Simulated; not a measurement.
# TiAu, r2SCAN with spin-orbit coupling: a self-consistent calculation at fixed positions

Program: an electronic-structure code (development build), plane waves with its own PAW datasets. The cell is a crystal's, with a point defect. It was generated, and needn't be a real material.

## Input

Lengths are in Å, energies in eV and positions fractional. Keys for the starting density, mixing and convergence are left out.

```yaml
crystal:
  lattice:
    - [1.674434, 2.910331, -0.041808]
    - [-1.68737, 2.9178, -0.051954]
    - [0.009902, -0.052831, 3.308111]
  atoms:
    - { symbol: Ti, position: [0.033542, 0.993321, 0.025257] }
    - { symbol: Au, position: [0.662581, 0.664822, 0.467804] }
kpoints:
  mp_grid: { grid: [6, 6, 5], shift: [0.5, 0.0, 0.5] }
magnetization:
  noncollinear: true
  spin_orbit: true
scf:
  occupations: { method: gaussian, width: 0.0315 }
hamiltonian:
  pseudopotentials: { kind: paw_fr }
  xc: r2scan
basis:
  ecutwfc: 500
```

## Result

- Free energy: -15641.6627 eV per cell, -7820.8313 eV per atom (its zero depends on the PAW datasets)
- Energy extrapolated to zero smearing: -15641.6619 eV per cell
- Valence electrons: 31
- k-points at the start of the run: 90
- Spin: spinor wavefunctions, with every site's spin moment under 0.01 μB

Electrons near each atom are the smooth valence density's integral over a sphere (radii in Å: Ti 1.40, Au 1.40). The spheres may overlap, only waves up to 11 Å⁻¹ are summed, and the values aren't ionic charges.

| Atom | Electrons |
|---|---|
| Ti 1 | 11.34 |
| Au 2 | 18.34 |

Long-wave Fourier components of the smooth valence density, as its integral over the cell times exp(-iG·r), in electrons:

| h k l | d, Å | Re | Im |
|---|---|---|---|
| 0 0 1 | 3.307 | -4.66 | -3.83 |
| 0 1 0 | 2.917 | 1.28 | 10.1 |
| 1 1 0 | 2.913 | 1.68 | -11.3 |
| 1 0 0 | 2.906 | 0.98 | 8.21 |
| 1 1 -1 | 2.221 | 10.7 | 6.27 |
| 0 1 -1 | 2.211 | 7.98 | -6.61 |
| 1 0 -1 | 2.195 | 8.14 | -7.83 |
| 1 0 1 | 2.171 | 10.4 | -7.70 |
| 0 1 1 | 2.165 | 10.6 | -6.44 |
| 1 1 1 | 2.152 | 7.16 | 5.80 |
| 1 2 0 | 1.685 | 8.71 | -0.23 |
| 1 -1 0 | 1.681 | 8.58 | -0.86 |
| 2 1 0 | 1.678 | 8.40 | -1.06 |
| 0 0 2 | 1.653 | 7.80 | 0.78 |

This state isn't known to be the ground state.
